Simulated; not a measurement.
# Li2Ta2Ge2O10, r2SCAN: a self-consistent calculation at fixed positions

Program: an electronic-structure code (development build), plane waves with its own PAW datasets. The cell is disordered. It was generated, and needn't be a real material.

## Input

Lengths are in Å, energies in eV and positions fractional. Keys for the starting density, mixing and convergence are left out.

```yaml
crystal:
  lattice:
    - [6.091268, 1.068077, -0.690729]
    - [0.722322, 6.292043, -0.384294]
    - [-0.791663, -0.142886, 5.973017]
  atoms:
    - { symbol: Li, position: [0.178634, 0.719808, 0.393838] }
    - { symbol: Li, position: [0.197692, 0.835779, 0.976708] }
    - { symbol: Ta, position: [0.274596, 0.368705, 0.749497] }
    - { symbol: Ta, position: [0.779883, 0.75876, 0.626047] }
    - { symbol: Ge, position: [0.868547, 0.373057, 0.300148] }
    - { symbol: Ge, position: [0.689399, 0.065765, 0.021479] }
    - { symbol: O, position: [0.664845, 0.343994, 0.596138] }
    - { symbol: O, position: [0.666742, 0.599814, 0.007091] }
    - { symbol: O, position: [0.826687, 0.057373, 0.39882] }
    - { symbol: O, position: [0.440303, 0.69536, 0.739066] }
    - { symbol: O, position: [0.111645, 0.03929, 0.60776] }
    - { symbol: O, position: [0.893157, 0.127359, 0.786618] }
    - { symbol: O, position: [0.053159, 0.513278, 0.081733] }
    - { symbol: O, position: [0.09539, 0.208647, 0.052592] }
    - { symbol: O, position: [0.515664, 0.276516, 0.292625] }
    - { symbol: O, position: [0.560445, 0.845377, 0.200979] }
kpoints:
  mp_grid: { grid: [3, 3, 3], shift: [0.5, 0.5, 0.0] }
magnetization:
  spin_polarized: false
scf:
  occupations: { method: fermi_dirac, width: 0.1147 }
  lower_state_search: "off"
hamiltonian:
  pseudopotentials: { kind: paw }
  xc: r2scan
basis:
  ecutwfc: 500
```

## Result

- Free energy: -34554.8427 eV per cell, -2159.6777 eV per atom (its zero depends on the PAW datasets)
- Energy extrapolated to zero smearing: -34554.5742 eV per cell
- Valence electrons: 120
- k-points at the start of the run: 14
- Spin: not polarised

Electrons near each atom are the smooth valence density's integral over a sphere (radii in Å: Li 1.40, Ta 1.40, Ge 1.40, O 0.95). The spheres may overlap, only waves up to 11 Å⁻¹ are summed, and the values aren't ionic charges.

| Atom | Electrons |
|---|---|
| Li 1 | 2.54 |
| Li 2 | 2.61 |
| Ta 3 | 10.44 |
| Ta 4 | 10.51 |
| Ge 5 | 12.57 |
| Ge 6 | 12.68 |
| O 7 | 5.34 |
| O 8 | 5.31 |
| O 9 | 5.43 |
| O 10 | 5.41 |
| O 11 | 5.37 |
| O 12 | 5.37 |
| O 13 | 5.39 |
| O 14 | 5.37 |
| O 15 | 5.34 |
| O 16 | 5.37 |

Long-wave Fourier components of the smooth valence density, as its integral over the cell times exp(-iG·r), in electrons:

| h k l | d, Å | Re | Im |
|---|---|---|---|
| 0 1 0 | 6.073 | 0.02 | -15.7 |
| 0 0 1 | 5.844 | 4.99 | 2.09 |
| 1 0 0 | 5.806 | 5.43 | 25.7 |
| 1 1 0 | 4.924 | 0.70 | -1.13 |
| 1 0 -1 | 4.678 | -17.0 | 0.72 |
| 0 1 -1 | 4.277 | 11.5 | -3.48 |
| 1 1 -1 | 4.243 | -3.78 | -1.31 |
| 0 1 1 | 4.148 | -5.28 | -0.15 |
| 1 0 1 | 3.722 | 8.33 | -4.00 |
| 1 -1 0 | 3.718 | -1.57 | 18.6 |
| 1 1 1 | 3.420 | -14.2 | 6.81 |
| 1 -1 -1 | 3.332 | -3.32 | -11.8 |
| 1 2 0 | 3.056 | 15.6 | 0.24 |
| 0 2 0 | 3.036 | -4.83 | 0.87 |

This state isn't known to be the ground state.
